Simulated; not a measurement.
# Fe3O8ClPb4, r2SCAN: a self-consistent calculation at fixed positions

Program: an electronic-structure code (development build), plane waves with its own PAW datasets. The cell matches entry 1527916 of the Crystallography Open Database, at 1.026 times its volume per atom.

## Input

Lengths are in Å, energies in eV and positions fractional. Keys for the starting density, mixing and convergence are left out.

```yaml
crystal:
  lattice:
    - [3.94338355, 0.0, 0.0]
    - [0.0, 3.94338355, 0.0]
    - [0.0, 0.0, 15.41900589]
  atoms:
    - { symbol: Fe, position: [0.0, 0.0, 0.5] }
    - { symbol: O, position: [0.0, 0.5, 0.5] }
    - { symbol: O, position: [0.5, 0.0, 0.5] }
    - { symbol: Cl, position: [0.0, 0.0, 0.0] }
    - { symbol: Pb, position: [0.5, 0.5, 0.1201] }
    - { symbol: Pb, position: [0.5, 0.5, 0.8799] }
    - { symbol: Pb, position: [0.5, 0.5, 0.3802] }
    - { symbol: Pb, position: [0.5, 0.5, 0.6198] }
    - { symbol: Fe, position: [0.0, 0.0, 0.244] }
    - { symbol: Fe, position: [0.0, 0.0, 0.756] }
    - { symbol: O, position: [0.0, 0.0, 0.37] }
    - { symbol: O, position: [0.0, 0.0, 0.63] }
    - { symbol: O, position: [0.0, 0.5, 0.212] }
    - { symbol: O, position: [0.5, 0.0, 0.212] }
    - { symbol: O, position: [0.0, 0.5, 0.788] }
    - { symbol: O, position: [0.5, 0.0, 0.788] }
  symmetry: { detect: false, time_reversal: true }
kpoints:
  mp_grid: { grid: [5, 5, 2], shift: [0.0, 0.0, 0.5] }
magnetization:
  spin_polarized: true
scf:
  occupations: { method: fermi_dirac, width: 0.0263 }
  lower_state_search: "off"
hamiltonian:
  pseudopotentials: { kind: paw }
  xc: r2scan
basis:
  ecutwfc: 500
```

## Result

- Free energy: -66775.1792 eV per cell, -4173.4487 eV per atom (its zero depends on the PAW datasets)
- Energy extrapolated to zero smearing: -66775.1774 eV per cell
- Valence electrons: 159
- k-points at the start of the run: 25
- Spin: collinear
- Total spin moment of the cell: about -5.1 μB

Electrons near each atom are the smooth valence density's integral over a sphere (radii in Å: Fe 1.40, O 0.95, Cl 1.28, Pb 1.40). The spheres may overlap, only waves up to 11 Å⁻¹ are summed, and the values aren't ionic charges. The spin moments are the program's own, from other spheres that don't overlap.

| Atom | Electrons | Spin moment, μB |
|---|---|---|
| Fe 1 | 16.06 | 3.72 |
| O 2 | 5.70 | 0.18 |
| O 3 | 5.70 | 0.18 |
| Cl 4 | 6.20 | -0.02 |
| Pb 5 | 11.86 | -0.01 |
| Pb 6 | 11.86 | -0.01 |
| Pb 7 | 11.74 | 0.01 |
| Pb 8 | 11.74 | 0.01 |
| Fe 9 | 15.62 | -3.76 |
| Fe 10 | 15.62 | -3.76 |
| O 11 | 5.67 | -0.12 |
| O 12 | 5.67 | -0.12 |
| O 13 | 5.69 | -0.23 |
| O 14 | 5.69 | -0.23 |
| O 15 | 5.69 | -0.23 |
| O 16 | 5.69 | -0.23 |

Long-wave Fourier components of the smooth valence density, as its integral over the cell times exp(-iG·r), in electrons:

| h k l | d, Å | Re | Im |
|---|---|---|---|
| 0 0 1 | 15.419 | -22.1 | 0.00 |
| 0 0 2 | 7.710 | -15.0 | 0.00 |
| 0 0 3 | 5.140 | -28.3 | 0.00 |
| 0 1 0 | 3.943 | 15.7 | 0.00 |
| 1 0 0 | 3.943 | 15.7 | 0.00 |
| 0 0 4 | 3.855 | 17.6 | 0.00 |
| 0 1 1 | 3.820 | -14.0 | 0.00 |
| 0 1 -1 | 3.820 | -14.0 | 0.00 |
| 1 0 1 | 3.820 | -14.0 | 0.00 |
| 1 0 -1 | 3.820 | -14.0 | 0.00 |
| 0 1 2 | 3.511 | -10.6 | 0.00 |
| 0 1 -2 | 3.511 | -10.6 | 0.00 |
| 1 0 2 | 3.511 | -10.6 | 0.00 |
| 1 0 -2 | 3.511 | -10.6 | 0.00 |

This state isn't known to be the ground state.
